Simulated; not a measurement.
# Se4Au2Cl2, PBE: a self-consistent calculation at fixed positions

Program: an electronic-structure code (development build), plane waves with its own PAW datasets. The cell is a known structure type with other elements put in, then strained and with its atoms displaced. It was generated, and needn't be a real material.

## Input

Lengths are in Å, energies in eV and positions fractional. Keys for the starting density, mixing and convergence are left out.

```yaml
crystal:
  lattice:
    - [3.903561, -0.063441, -0.018569]
    - [2.045419, -5.704071, 0.069293]
    - [0.040524, 0.116181, -8.333238]
  atoms:
    - { symbol: Se, position: [0.55721, 0.835864, 0.934421] }
    - { symbol: Se, position: [0.418074, 0.19389, 0.454947] }
    - { symbol: Se, position: [0.381384, 0.191745, 0.051664] }
    - { symbol: Se, position: [0.565078, 0.727277, 0.540695] }
    - { symbol: Au, position: [0.058772, 0.850362, 0.747328] }
    - { symbol: Au, position: [0.907161, 0.226987, 0.245938] }
    - { symbol: Cl, position: [0.851336, 0.28977, 0.729817] }
    - { symbol: Cl, position: [0.076491, 0.709374, 0.236582] }
kpoints:
  mp_grid: { grid: [5, 3, 2], shift: [0.5, 0.5, 0.5] }
magnetization:
  spin_polarized: false
scf:
  occupations: { method: gaussian, width: 0.0114 }
  lower_state_search: "off"
hamiltonian:
  pseudopotentials: { kind: paw }
  xc: pbe
basis:
  ecutwfc: 420
```

## Result

- Free energy: -50333.5645 eV per cell, -6291.6956 eV per atom (its zero depends on the PAW datasets)
- Energy extrapolated to zero smearing: -50333.5645 eV per cell
- Valence electrons: 116
- k-points at the start of the run: 15
- Spin: not polarised

Electrons near each atom are the smooth valence density's integral over a sphere (radii in Å: Se 1.40, Au 1.40, Cl 1.28). The spheres may overlap, only waves up to 11 Å⁻¹ are summed, and the values aren't ionic charges.

| Atom | Electrons |
|---|---|
| Se 1 | 15.14 |
| Se 2 | 14.73 |
| Se 3 | 15.15 |
| Se 4 | 14.70 |
| Au 5 | 17.93 |
| Au 6 | 17.85 |
| Cl 7 | 6.18 |
| Cl 8 | 6.12 |

Long-wave Fourier components of the smooth valence density, as its integral over the cell times exp(-iG·r), in electrons:

| h k l | d, Å | Re | Im |
|---|---|---|---|
| 0 0 1 | 8.331 | -1.07 | 0.75 |
| 0 1 0 | 5.668 | 24.1 | -3.29 |
| 0 1 -1 | 4.749 | 40.8 | -7.88 |
| 0 1 1 | 4.627 | -24.3 | 4.67 |
| 0 0 2 | 4.165 | 1.94 | -1.04 |
| 1 1 0 | 3.727 | -8.46 | -7.87 |
| 1 0 0 | 3.653 | -11.2 | -1.10 |
| 1 1 1 | 3.403 | -6.96 | 7.51 |
| 0 1 -2 | 3.402 | 4.84 | -3.74 |
| 1 1 -1 | 3.402 | -6.90 | -3.02 |
| 1 0 1 | 3.368 | 1.69 | -4.46 |
| 1 0 -1 | 3.322 | 2.16 | -1.51 |
| 0 1 2 | 3.312 | -1.11 | 5.96 |
| 0 2 0 | 2.834 | -50.3 | -0.06 |

This state isn't known to be the ground state.
